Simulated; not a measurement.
# Au5Ga6Sc, r2SCAN: a self-consistent calculation at fixed positions

Program: an electronic-structure code (development build), plane waves with its own PAW datasets. The cell is a crystal's, with a point defect. It was generated, and needn't be a real material.

## Input

Lengths are in Å, energies in eV and positions fractional. Keys for the starting density, mixing and convergence are left out.

```yaml
crystal:
  lattice:
    - [0.032316, -0.069962, 5.43158]
    - [4.604866, -4.689107, 2.803137]
    - [4.447659, 4.566855, -2.748743]
  atoms:
    - { symbol: Au, position: [0.504259, 0.760552, 0.751366] }
    - { symbol: Au, position: [0.496064, 0.24924, 0.227539] }
    - { symbol: Ga, position: [0.348606, 0.162058, 0.834443] }
    - { symbol: Ga, position: [0.695, 0.834447, 0.185331] }
    - { symbol: Ga, position: [0.993937, 0.3316, 0.326989] }
    - { symbol: Ga, position: [0.992655, 0.669724, 0.665769] }
    - { symbol: Sc, position: [0.00831, 0.994089, 0.992064] }
    - { symbol: Ga, position: [0.342559, 0.656157, 0.346531] }
    - { symbol: Ga, position: [0.650538, 0.352266, 0.659414] }
    - { symbol: Au, position: [0.490726, 0.997349, 0.496075] }
    - { symbol: Au, position: [0.012229, 0.995514, 0.501192] }
    - { symbol: Au, position: [0.991255, 0.486853, 0.995302] }
kpoints:
  mp_grid: { grid: [4, 3, 3], shift: [0.0, 0.0, 0.0] }
magnetization:
  spin_polarized: false
scf:
  occupations: { method: fermi_dirac }
  lower_state_search: "off"
hamiltonian:
  pseudopotentials: { kind: paw }
  xc: r2scan
basis:
  ecutwfc: 500
```

## Result

- Free energy: -90700.6741 eV per cell, -7558.3895 eV per atom (its zero depends on the PAW datasets)
- Energy extrapolated to zero smearing: -90700.5920 eV per cell
- Valence electrons: 184
- k-points at the start of the run: 19
- Spin: not polarised

Electrons near each atom are the smooth valence density's integral over a sphere (radii in Å: Au 1.40, Ga 1.40, Sc 1.40). The spheres may overlap, only waves up to 11 Å⁻¹ are summed, and the values aren't ionic charges.

| Atom | Electrons |
|---|---|
| Au 1 | 18.12 |
| Au 2 | 18.03 |
| Ga 3 | 12.06 |
| Ga 4 | 12.02 |
| Ga 5 | 11.87 |
| Ga 6 | 11.88 |
| Sc 7 | 9.33 |
| Ga 8 | 11.93 |
| Ga 9 | 11.89 |
| Au 10 | 18.09 |
| Au 11 | 18.12 |
| Au 12 | 17.99 |

Long-wave Fourier components of the smooth valence density, as its integral over the cell times exp(-iG·r), in electrons:

| h k l | d, Å | Re | Im |
|---|---|---|---|
| 0 1 0 | 6.533 | 14.6 | 0.21 |
| 0 0 1 | 6.360 | -18.8 | 0.17 |
| 1 1 -1 | 4.727 | -39.1 | 3.08 |
| 1 1 0 | 4.680 | -19.2 | -1.83 |
| 1 0 -1 | 4.633 | 11.6 | 3.52 |
| 1 0 0 | 4.622 | -7.71 | 0.41 |
| 0 1 -1 | 4.591 | -4.77 | -5.67 |
| 0 1 1 | 4.525 | -35.7 | -5.29 |
| 1 2 -1 | 3.338 | 11.8 | 2.82 |
| 1 2 0 | 3.308 | 12.5 | 1.19 |
| 1 1 -2 | 3.274 | -14.0 | -2.34 |
| 0 2 0 | 3.267 | -5.93 | 5.45 |
| 1 -1 0 | 3.248 | -12.2 | -4.27 |
| 1 -1 -1 | 3.240 | -12.0 | 0.21 |

This state isn't known to be the ground state.
